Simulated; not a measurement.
# O8H2Se2, PBEsol: a self-consistent calculation at fixed positions

Program: an electronic-structure code (development build), plane waves with its own PAW datasets. The cell is a known structure type with other elements put in, at an estimated volume. It was generated, and needn't be a real material.

## Input

Lengths are in Å, energies in eV and positions fractional. Keys for the starting density, mixing and convergence are left out.

```yaml
crystal:
  lattice:
    - [6.228237, 0.0, 0.0]
    - [0.0, 4.562433, 0.0]
    - [0.0, 0.0, 4.616285]
  atoms:
    - { symbol: O, position: [0.0, 0.667, 0.4164] }
    - { symbol: O, position: [0.5, 0.333, 0.9164] }
    - { symbol: H, position: [0.0, 0.85409, 0.0] }
    - { symbol: H, position: [0.5, 0.14591, 0.5] }
    - { symbol: O, position: [0.0, 0.2996, 0.8072] }
    - { symbol: O, position: [0.5, 0.7004, 0.3072] }
    - { symbol: Se, position: [0.0, 0.34047, 0.4806] }
    - { symbol: Se, position: [0.5, 0.65953, 0.9806] }
    - { symbol: O, position: [0.6924, 0.8096, 0.8338] }
    - { symbol: O, position: [0.8076, 0.1904, 0.3338] }
    - { symbol: O, position: [0.3076, 0.8096, 0.8338] }
    - { symbol: O, position: [0.1924, 0.1904, 0.3338] }
kpoints:
  mp_grid: { grid: [3, 4, 4], shift: [0.5, 0.5, 0.0] }
magnetization:
  spin_polarized: false
scf:
  occupations: { method: methfessel_paxton, width: 0.1357 }
  lower_state_search: "off"
hamiltonian:
  pseudopotentials: { kind: paw }
  xc: pbesol
basis:
  ecutwfc: 420
```

## Result

- Free energy: -15339.8582 eV per cell, -1278.3215 eV per atom (its zero depends on the PAW datasets)
- Energy extrapolated to zero smearing: -15339.8586 eV per cell
- Valence electrons: 82
- k-points at the start of the run: 12
- Spin: not polarised

Electrons near each atom are the smooth valence density's integral over a sphere (radii in Å: O 0.95, H 0.66, Se 1.40). The spheres may overlap, only waves up to 11 Å⁻¹ are summed, and the values aren't ionic charges.

| Atom | Electrons |
|---|---|
| O 1 | 5.87 |
| O 2 | 5.87 |
| H 3 | 0.24 |
| H 4 | 0.24 |
| O 5 | 5.88 |
| O 6 | 5.88 |
| Se 7 | 20.47 |
| Se 8 | 20.47 |
| O 9 | 5.82 |
| O 10 | 5.82 |
| O 11 | 5.82 |
| O 12 | 5.82 |

Long-wave Fourier components of the smooth valence density, as its integral over the cell times exp(-iG·r), in electrons:

| h k l | d, Å | Re | Im |
|---|---|---|---|
| 0 1 0 | 4.562 | -13.8 | 0.00 |
| 1 0 1 | 3.709 | -31.0 | -4.56 |
| 1 0 -1 | 3.709 | -31.0 | 4.56 |
| 1 1 0 | 3.681 | 0.00 | -26.3 |
| 1 -1 0 | 3.681 | 0.00 | 26.3 |
| 0 1 1 | 3.245 | -4.81 | 17.6 |
| 0 1 -1 | 3.245 | 4.81 | 17.6 |
| 2 0 0 | 3.114 | 26.8 | 0.00 |
| 1 1 1 | 2.878 | 13.0 | -0.92 |
| 1 1 -1 | 2.878 | 13.0 | 0.92 |
| 1 -1 1 | 2.878 | 13.0 | -0.92 |
| 1 -1 -1 | 2.878 | 13.0 | 0.92 |
| 2 1 0 | 2.572 | -20.7 | 0.00 |
| 2 -1 0 | 2.572 | -20.7 | 0.00 |

This state isn't known to be the ground state.
